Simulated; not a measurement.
# TiBr2, r2SCAN: a self-consistent calculation at fixed positions

Program: an electronic-structure code (development build), plane waves with its own PAW datasets. The cell is a known structure type with other elements put in, then strained and with its atoms displaced. It was generated, and needn't be a real material.

## Input

Lengths are in Å, energies in eV and positions fractional. Keys for the starting density, mixing and convergence are left out.

```yaml
crystal:
  lattice:
    - [3.771646, 0.025886, 0.001428]
    - [-1.863405, 3.238158, 0.028075]
    - [0.002346, 0.054618, 6.240084]
  atoms:
    - { symbol: Ti, position: [0.012497, 0.022532, 0.984496] }
    - { symbol: Br, position: [0.337822, 0.5823, 0.2355] }
    - { symbol: Br, position: [0.635365, 0.314518, 0.748962] }
kpoints:
  mp_grid: { grid: [6, 6, 3], shift: [0.0, 0.5, 0.5] }
magnetization:
  spin_polarized: false
scf:
  occupations: { method: fermi_dirac }
  lower_state_search: "off"
hamiltonian:
  pseudopotentials: { kind: paw }
  xc: r2scan
basis:
  ecutwfc: 500
```

## Result

- Free energy: -8093.2616 eV per cell, -2697.7539 eV per atom (its zero depends on the PAW datasets)
- Energy extrapolated to zero smearing: -8093.2071 eV per cell
- Valence electrons: 26
- k-points at the start of the run: 54
- Spin: not polarised

Electrons near each atom are the smooth valence density's integral over a sphere (radii in Å: Ti 1.40, Br 1.40). The spheres may overlap, only waves up to 11 Å⁻¹ are summed, and the values aren't ionic charges.

| Atom | Electrons |
|---|---|
| Ti 1 | 10.82 |
| Br 2 | 6.20 |
| Br 3 | 6.21 |

Long-wave Fourier components of the smooth valence density, as its integral over the cell times exp(-iG·r), in electrons:

| h k l | d, Å | Re | Im |
|---|---|---|---|
| 0 0 1 | 6.239 | 10.8 | 1.02 |
| 1 0 0 | 3.282 | 3.81 | -0.97 |
| 0 1 0 | 3.251 | 3.50 | -2.53 |
| 1 -1 0 | 3.243 | 6.41 | 0.82 |
| 0 0 2 | 3.120 | 1.27 | 0.87 |
| 1 0 1 | 2.916 | 2.65 | -0.49 |
| 0 1 1 | 2.904 | 10.6 | 1.04 |
| 1 0 -1 | 2.893 | 11.1 | -1.12 |
| 1 -1 -1 | 2.887 | 2.05 | 1.28 |
| 1 -1 1 | 2.868 | 11.9 | 0.20 |
| 0 1 -1 | 2.862 | 2.91 | -2.84 |
| 1 0 2 | 2.272 | 7.01 | 0.91 |
| 0 1 2 | 2.271 | 7.50 | 1.14 |
| 1 -1 -2 | 2.258 | 5.81 | -0.80 |

This state isn't known to be the ground state.
